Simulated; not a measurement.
# PbSe, r2SCAN: a self-consistent calculation at fixed positions

Program: an electronic-structure code (development build), plane waves with its own PAW datasets. The cell matches entry 9000002 of the Crystallography Open Database, at 1.008 times its volume per atom.

## Input

Lengths are in Å, energies in eV and positions fractional. Keys for the starting density, mixing and convergence are left out.

```yaml
crystal:
  lattice:
    - [0.0, 3.07819494, 3.07819494]
    - [3.07819494, 0.0, 3.07819494]
    - [3.07819494, 3.07819494, 0.0]
  atoms:
    - { symbol: Pb, position: [0.0, 0.0, 0.0] }
    - { symbol: Se, position: [0.5, 0.5, 0.5] }
kpoints:
  mp_grid: { grid: [5, 5, 5], shift: [0.0, 0.0, 0.0] }
magnetization:
  spin_polarized: false
scf:
  occupations: { method: gaussian, width: 0.0183 }
  lower_state_search: "off"
hamiltonian:
  pseudopotentials: { kind: paw }
  xc: r2scan
basis:
  ecutwfc: 500
```

## Result

- Free energy: -17400.3395 eV per cell, -8700.1697 eV per atom (its zero depends on the PAW datasets)
- Energy extrapolated to zero smearing: -17400.3395 eV per cell
- Valence electrons: 30
- k-points at the start of the run: 10
- Spin: not polarised

Electrons near each atom are the smooth valence density's integral over a sphere (radii in Å: Pb 1.40, Se 1.40). The spheres may overlap, only waves up to 11 Å⁻¹ are summed, and the values aren't ionic charges.

| Atom | Electrons |
|---|---|
| Pb 1 | 11.86 |
| Se 2 | 15.05 |

Long-wave Fourier components of the smooth valence density, as its integral over the cell times exp(-iG·r), in electrons:

| h k l | d, Å | Re | Im |
|---|---|---|---|
| 0 0 1 | 3.554 | -3.40 | 0.00 |
| 0 1 0 | 3.554 | -3.40 | 0.00 |
| 1 0 0 | 3.554 | -3.40 | 0.00 |
| 1 1 1 | 3.554 | -3.40 | 0.00 |
| 0 1 1 | 3.078 | 18.8 | 0.00 |
| 1 0 1 | 3.078 | 18.8 | 0.00 |
| 1 1 0 | 3.078 | 18.8 | 0.00 |
| 1 2 1 | 2.177 | 13.4 | 0.00 |
| 2 1 1 | 2.177 | 13.4 | 0.00 |
| 0 1 -1 | 2.177 | 13.4 | 0.00 |
| 1 0 -1 | 2.177 | 13.4 | 0.00 |
| 1 1 2 | 2.177 | 13.4 | 0.00 |
| 1 -1 0 | 2.177 | 13.4 | 0.00 |
| 0 1 2 | 1.856 | -3.39 | 0.00 |

This state isn't known to be the ground state.
